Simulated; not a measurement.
# Mg3Sb2, r2SCAN0: a self-consistent calculation at fixed positions

Program: an electronic-structure code (development build), plane waves with its own PAW datasets. The cell matches entry 1539534 of the Crystallography Open Database, at 1.027 times its volume per atom.

## Input

Lengths are in Å, energies in eV and positions fractional. Keys for the starting density, mixing and convergence are left out.

```yaml
crystal:
  lattice:
    - [2.306833, 3.995548, 0.0]
    - [-2.306833, 3.995548, 0.0]
    - [0.0, 0.0, 7.293285]
  atoms:
    - { symbol: Mg, position: [0.0, 0.0, 0.0] }
    - { symbol: Sb, position: [0.3333, 0.3334, 0.235] }
    - { symbol: Sb, position: [0.6667, 0.6666, 0.765] }
    - { symbol: Mg, position: [0.3333, 0.3334, 0.63] }
    - { symbol: Mg, position: [0.6667, 0.6666, 0.37] }
kpoints:
  mp_grid: { grid: [3, 3, 2], shift: [0, 0, 0] }
magnetization:
  spin_polarized: false
scf:
  occupations: { method: fermi_dirac }
hamiltonian:
  pseudopotentials: { kind: paw }
  xc: r2scan0
basis:
  ecutwfc: 500
```

## Result

The hybrid ran on the mesh above. Its free energy and density were then corrected to a 5×5×3 mesh, by adding the change that an r2SCAN run showed between the two meshes.

- Free energy: -18779.3916 eV per cell, -3755.8783 eV per atom (its zero depends on the PAW datasets)
- Valence electrons: 60
- k-points at the start of the run: 8
- Spin: not polarised

Electrons near each atom are the smooth valence density's integral over a sphere (radii in Å: Mg 1.40, Sb 1.40). The spheres may overlap, only waves up to 11 Å⁻¹ are summed, and the values aren't ionic charges.

| Atom | Electrons |
|---|---|
| Mg 1 | 8.58 |
| Sb 2 | 13.28 |
| Sb 3 | 13.28 |
| Mg 4 | 8.88 |
| Mg 5 | 8.88 |

Long-wave Fourier components of the smooth valence density, as its integral over the cell times exp(-iG·r), in electrons:

| h k l | d, Å | Re | Im |
|---|---|---|---|
| 0 0 1 | 7.293 | -0.88 | 0.00 |
| 0 1 0 | 3.996 | -11.1 | 0.00 |
| 1 0 0 | 3.995 | -11.1 | 0.00 |
| 1 1 0 | 3.995 | -11.1 | 0.00 |
| 0 0 2 | 3.647 | -13.8 | 0.00 |
| 0 1 1 | 3.504 | 3.73 | 0.00 |
| 0 1 -1 | 3.504 | 19.6 | 0.00 |
| 1 0 1 | 3.504 | 3.72 | 0.00 |
| 1 0 -1 | 3.504 | 19.6 | 0.00 |
| 1 1 1 | 3.504 | 19.6 | 0.00 |
| 1 1 -1 | 3.504 | 3.72 | 0.00 |
| 0 1 2 | 2.693 | 0.80 | 0.00 |
| 0 1 -2 | 2.693 | 29.2 | 0.00 |
| 1 0 2 | 2.693 | 0.78 | 0.00 |

This state isn't known to be the ground state.
